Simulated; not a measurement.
# C2Pb2Cl2O8, r2SCAN: a self-consistent calculation at fixed positions

Program: an electronic-structure code (development build), plane waves with its own PAW datasets. The cell is a known structure type with other elements put in, at an estimated volume. It was generated, and needn't be a real material.

## Input

Lengths are in Å, energies in eV and positions fractional. Keys for the starting density, mixing and convergence are left out.

```yaml
crystal:
  lattice:
    - [5.578301, 0.0, 0.0]
    - [0.0, 9.2699, 0.0]
    - [0.0, 0.0, 4.385645]
  atoms:
    - { symbol: C, position: [0.0, 0.13176, 0.24821] }
    - { symbol: C, position: [0.5, 0.86824, 0.74821] }
    - { symbol: Pb, position: [0.5, 0.32266, 0.7156] }
    - { symbol: Pb, position: [0.0, 0.67734, 0.2156] }
    - { symbol: Cl, position: [0.5, 0.5359, 0.1625] }
    - { symbol: Cl, position: [0.0, 0.4641, 0.6625] }
    - { symbol: O, position: [0.0, 0.9567, 0.143] }
    - { symbol: O, position: [0.5, 0.0433, 0.643] }
    - { symbol: O, position: [0.2526, 0.2225, 0.139] }
    - { symbol: O, position: [0.2474, 0.7775, 0.639] }
    - { symbol: O, position: [0.7474, 0.2225, 0.139] }
    - { symbol: O, position: [0.7526, 0.7775, 0.639] }
    - { symbol: O, position: [0.0, 0.133, 0.622] }
    - { symbol: O, position: [0.5, 0.867, 0.122] }
kpoints:
  mp_grid: { grid: [3, 2, 4], shift: [0.5, 0.5, 0.0] }
magnetization:
  spin_polarized: false
scf:
  occupations: { method: fermi_dirac, width: 0.0225 }
  lower_state_search: "off"
hamiltonian:
  pseudopotentials: { kind: paw }
  xc: r2scan
basis:
  ecutwfc: 500
```

## Result

- Free energy: -31034.3419 eV per cell, -2216.7387 eV per atom (its zero depends on the PAW datasets)
- Energy extrapolated to zero smearing: -31034.3171 eV per cell
- Valence electrons: 98
- k-points at the start of the run: 6
- Spin: not polarised

Electrons near each atom are the smooth valence density's integral over a sphere (radii in Å: C 1.06, Pb 1.40, Cl 1.28, O 0.95). The spheres may overlap, only waves up to 11 Å⁻¹ are summed, and the values aren't ionic charges.

| Atom | Electrons |
|---|---|
| C 1 | 3.45 |
| C 2 | 3.45 |
| Pb 3 | 11.67 |
| Pb 4 | 11.67 |
| Cl 5 | 6.16 |
| Cl 6 | 6.16 |
| O 7 | 5.32 |
| O 8 | 5.32 |
| O 9 | 5.39 |
| O 10 | 5.39 |
| O 11 | 5.39 |
| O 12 | 5.39 |
| O 13 | 5.32 |
| O 14 | 5.32 |

Long-wave Fourier components of the smooth valence density, as its integral over the cell times exp(-iG·r), in electrons:

| h k l | d, Å | Re | Im |
|---|---|---|---|
| 0 1 0 | 9.270 | 4.08 | 0.00 |
| 1 1 0 | 4.780 | 0.00 | 7.26 |
| 1 -1 0 | 4.780 | 0.00 | -7.26 |
| 0 2 0 | 4.635 | -15.3 | 0.00 |
| 0 1 1 | 3.964 | 6.29 | -1.10 |
| 0 1 -1 | 3.964 | -6.29 | -1.10 |
| 1 2 0 | 3.565 | 0.00 | -18.8 |
| 1 -2 0 | 3.565 | 0.00 | 18.8 |
| 1 0 1 | 3.448 | -1.78 | -14.3 |
| 1 0 -1 | 3.448 | -1.78 | 14.3 |
| 1 1 1 | 3.231 | 3.42 | -4.85 |
| 1 1 -1 | 3.231 | 3.42 | 4.85 |
| 1 -1 1 | 3.231 | 3.42 | -4.85 |
| 1 -1 -1 | 3.231 | 3.42 | 4.85 |

This state isn't known to be the ground state.
